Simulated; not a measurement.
# Ga2Os6Y6, a composed functional: a self-consistent calculation at fixed positions

Program: an electronic-structure code (development build), plane waves with its own PAW datasets. The cell is a known structure type with other elements put in, at an estimated volume. It was generated, and needn't be a real material.

## Input

Lengths are in Å, energies in eV and positions fractional. Keys for the starting density, mixing and convergence are left out.

```yaml
crystal:
  lattice:
    - [4.181527, 0.0, 0.0]
    - [2.090763, -5.158032, 0.0]
    - [0.0, 0.0, -13.275173]
  atoms:
    - { symbol: Ga, position: [0.0, 0.0, 0.0] }
    - { symbol: Ga, position: [0.0, 0.0, 0.5] }
    - { symbol: Os, position: [0.6912, 0.6176, 0.75] }
    - { symbol: Os, position: [0.3088, 0.3824, 0.25] }
    - { symbol: "Y", position: [0.0017, 0.9966, 0.75] }
    - { symbol: "Y", position: [0.9983, 0.0034, 0.25] }
    - { symbol: Os, position: [0.5714, 0.8572, 0.9114] }
    - { symbol: Os, position: [0.4286, 0.1428, 0.4114] }
    - { symbol: Os, position: [0.4286, 0.1428, 0.0886] }
    - { symbol: Os, position: [0.5714, 0.8572, 0.5886] }
    - { symbol: "Y", position: [0.289, 0.422, 0.8959] }
    - { symbol: "Y", position: [0.711, 0.578, 0.3959] }
    - { symbol: "Y", position: [0.711, 0.578, 0.1041] }
    - { symbol: "Y", position: [0.289, 0.422, 0.6041] }
kpoints:
  mp_grid: { grid: [5, 4, 2], shift: [0.5, 0.5, 0.0] }
magnetization:
  spin_polarized: false
scf:
  occupations: { method: fermi_dirac }
  lower_state_search: "off"
hamiltonian:
  pseudopotentials: { kind: paw }
  xc: { exchange: { rpw86: 0.72, pbe: 0.28 }, correlation: pbesol }
basis:
  ecutwfc: 420
```

## Result

- Free energy: -99651.3924 eV per cell, -7117.9566 eV per atom (its zero depends on the PAW datasets)
- Energy extrapolated to zero smearing: -99651.2188 eV per cell
- Valence electrons: 188
- k-points at the start of the run: 20
- Spin: not polarised

Electrons near each atom are the smooth valence density's integral over a sphere (radii in Å: Ga 1.40, Os 1.40, Y 1.40). The spheres may overlap, only waves up to 11 Å⁻¹ are summed, and the values aren't ionic charges.

| Atom | Electrons |
|---|---|
| Ga 1 | 12.54 |
| Ga 2 | 12.54 |
| Os 3 | 15.07 |
| Os 4 | 15.07 |
| Y 5 | 9.01 |
| Y 6 | 9.01 |
| Os 7 | 15.09 |
| Os 8 | 15.09 |
| Os 9 | 15.09 |
| Os 10 | 15.09 |
| Y 11 | 9.00 |
| Y 12 | 9.00 |
| Y 13 | 9.00 |
| Y 14 | 9.00 |

Long-wave Fourier components of the smooth valence density, as its integral over the cell times exp(-iG·r), in electrons:

| h k l | d, Å | Re | Im |
|---|---|---|---|
| 0 0 2 | 6.638 | 11.6 | 0.00 |
| 0 1 0 | 5.158 | 23.3 | 0.00 |
| 0 1 1 | 4.808 | -29.5 | 0.00 |
| 0 1 -1 | 4.808 | 29.5 | 0.00 |
| 0 1 2 | 4.073 | 30.6 | 0.00 |
| 0 1 -2 | 4.073 | 30.6 | 0.00 |
| 1 0 0 | 3.875 | -21.4 | 0.00 |
| 1 1 0 | 3.875 | -21.4 | 0.00 |
| 1 0 1 | 3.720 | -15.0 | 0.00 |
| 1 0 -1 | 3.720 | 15.0 | 0.00 |
| 1 1 1 | 3.720 | 15.0 | 0.00 |
| 1 1 -1 | 3.720 | -15.0 | 0.00 |
| 0 1 3 | 3.358 | -7.40 | 0.00 |
| 0 1 -3 | 3.358 | 7.40 | 0.00 |

This state isn't known to be the ground state.
